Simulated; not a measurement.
# SiCaO4Li2, r2SCAN: a self-consistent calculation at fixed positions

Program: an electronic-structure code (development build), plane waves with its own PAW datasets. The cell is strained, with displaced atoms. It was generated, and needn't be a real material.

## Input

Lengths are in Å, energies in eV and positions fractional. Keys for the starting density, mixing and convergence are left out.

```yaml
crystal:
  lattice:
    - [-2.562424, 2.503595, 3.250306]
    - [2.469515, -2.535598, 3.202913]
    - [2.516342, 2.489515, -3.275209]
  atoms:
    - { symbol: Si, position: [0.989002, 0.971008, 0.985193] }
    - { symbol: Ca, position: [0.489175, 0.516092, 0.01396] }
    - { symbol: O, position: [0.30767, 0.311896, 0.370806] }
    - { symbol: O, position: [0.674186, 0.048291, 0.974458] }
    - { symbol: O, position: [0.936419, 0.918515, 0.591875] }
    - { symbol: O, position: [0.071304, 0.682069, 0.003971] }
    - { symbol: Li, position: [0.752406, 0.246108, 0.45655] }
    - { symbol: Li, position: [0.248567, 0.749147, 0.493208] }
kpoints:
  mp_grid: { grid: [5, 5, 5], shift: [0.5, 0.0, 0.0] }
magnetization:
  spin_polarized: false
scf:
  occupations: { method: fermi_dirac }
  lower_state_search: "off"
hamiltonian:
  pseudopotentials: { kind: paw }
  xc: r2scan
basis:
  ecutwfc: 500
```

## Result

- Free energy: -5157.2944 eV per cell, -644.6618 eV per atom (its zero depends on the PAW datasets)
- Energy extrapolated to zero smearing: -5157.2944 eV per cell
- Valence electrons: 44
- k-points at the start of the run: 63
- Spin: not polarised

Electrons near each atom are the smooth valence density's integral over a sphere (radii in Å: Si 1.40, Ca 1.40, O 0.95, Li 1.40). The spheres may overlap, only waves up to 11 Å⁻¹ are summed, and the values aren't ionic charges.

| Atom | Electrons |
|---|---|
| Si 1 | 8.18 |
| Ca 2 | 8.61 |
| O 3 | 5.91 |
| O 4 | 5.93 |
| O 5 | 5.87 |
| O 6 | 6.00 |
| Li 7 | 3.53 |
| Li 8 | 3.93 |

Long-wave Fourier components of the smooth valence density, as the integral over the cell of the density times exp(-iG·r), in electrons:

| h k l | d, Å | Re | Im |
|---|---|---|---|
| 1 0 -1 | 4.000 | -0.52 | -0.47 |
| 0 1 -1 | 3.968 | 0.17 | -0.23 |
| 1 0 0 | 3.929 | 0.21 | -0.86 |
| 0 1 0 | 3.890 | 0.33 | 1.89 |
| 1 -1 0 | 3.560 | 6.22 | 0.92 |
| 0 0 1 | 3.494 | 5.94 | -1.30 |
| 1 1 -1 | 3.225 | 2.77 | 1.06 |
| 1 -1 1 | 2.496 | -3.56 | 0.26 |
| 1 -1 -1 | 2.492 | -3.35 | 2.19 |
| 2 0 -1 | 2.406 | 7.35 | -12.9 |
| 1 1 -2 | 2.404 | 9.49 | 13.5 |
| 0 2 -1 | 2.375 | 8.53 | -14.0 |
| 1 1 0 | 2.338 | 7.06 | 13.0 |
| 2 -1 -1 | 2.136 | -7.10 | -6.51 |

This state isn't known to be the ground state.
